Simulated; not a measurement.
# CaMg2As2, PBEsol: a self-consistent calculation at fixed positions

Program: an electronic-structure code (development build), plane waves with its own PAW datasets. The cell matches entry 7221199 of the Crystallography Open Database, at 1.016 times its volume per atom.

## Input

Lengths are in Å, energies in eV and positions fractional. Keys for the starting density, mixing and convergence are left out.

```yaml
crystal:
  lattice:
    - [2.18142, 3.778331, 0.0]
    - [-2.18142, 3.778331, 0.0]
    - [0.0, 0.0, 7.167524]
  atoms:
    - { symbol: Ca, position: [0.0, 0.0, 0.0] }
    - { symbol: Mg, position: [0.3333, 0.3334, 0.6342] }
    - { symbol: Mg, position: [0.6667, 0.6666, 0.3658] }
    - { symbol: As, position: [0.3333, 0.3334, 0.2507] }
    - { symbol: As, position: [0.6667, 0.6666, 0.7493] }
kpoints:
  mp_grid: { grid: [5, 5, 3], shift: [0.0, 0.0, 0.0] }
magnetization:
  spin_polarized: false
scf:
  occupations: { method: fermi_dirac }
  lower_state_search: "off"
hamiltonian:
  pseudopotentials: { kind: paw }
  xc: pbesol
basis:
  ecutwfc: 420
```

## Result

- Free energy: -15248.5628 eV per cell, -3049.7126 eV per atom (its zero depends on the PAW datasets)
- Energy extrapolated to zero smearing: -15248.5627 eV per cell
- Valence electrons: 60
- k-points at the start of the run: 24
- Spin: not polarised

Electrons near each atom are the smooth valence density's integral over a sphere (radii in Å: Ca 1.40, Mg 1.40, As 1.40). The spheres may overlap, only waves up to 11 Å⁻¹ are summed, and the values aren't ionic charges.

| Atom | Electrons |
|---|---|
| Ca 1 | 8.39 |
| Mg 2 | 8.99 |
| Mg 3 | 8.99 |
| As 4 | 14.19 |
| As 5 | 14.19 |

Long-wave Fourier components of the smooth valence density, as its integral over the cell times exp(-iG·r), in electrons:

| h k l | d, Å | Re | Im |
|---|---|---|---|
| 0 0 1 | 7.168 | -3.61 | 0.00 |
| 1 0 0 | 3.778 | -12.7 | 0.00 |
| 1 1 0 | 3.778 | -12.7 | 0.00 |
| 0 1 0 | 3.778 | -12.8 | 0.00 |
| 0 0 2 | 3.584 | -17.9 | 0.00 |
| 1 0 1 | 3.342 | 1.82 | 0.00 |
| 1 0 -1 | 3.342 | 20.3 | 0.00 |
| 1 1 1 | 3.342 | 20.3 | 0.00 |
| 1 1 -1 | 3.342 | 1.82 | 0.00 |
| 0 1 1 | 3.342 | 1.83 | 0.00 |
| 0 1 -1 | 3.342 | 20.3 | 0.00 |
| 1 0 2 | 2.600 | 3.50 | 0.00 |
| 1 0 -2 | 2.600 | 26.0 | 0.00 |
| 1 1 2 | 2.600 | 26.0 | 0.00 |

This state isn't known to be the ground state.
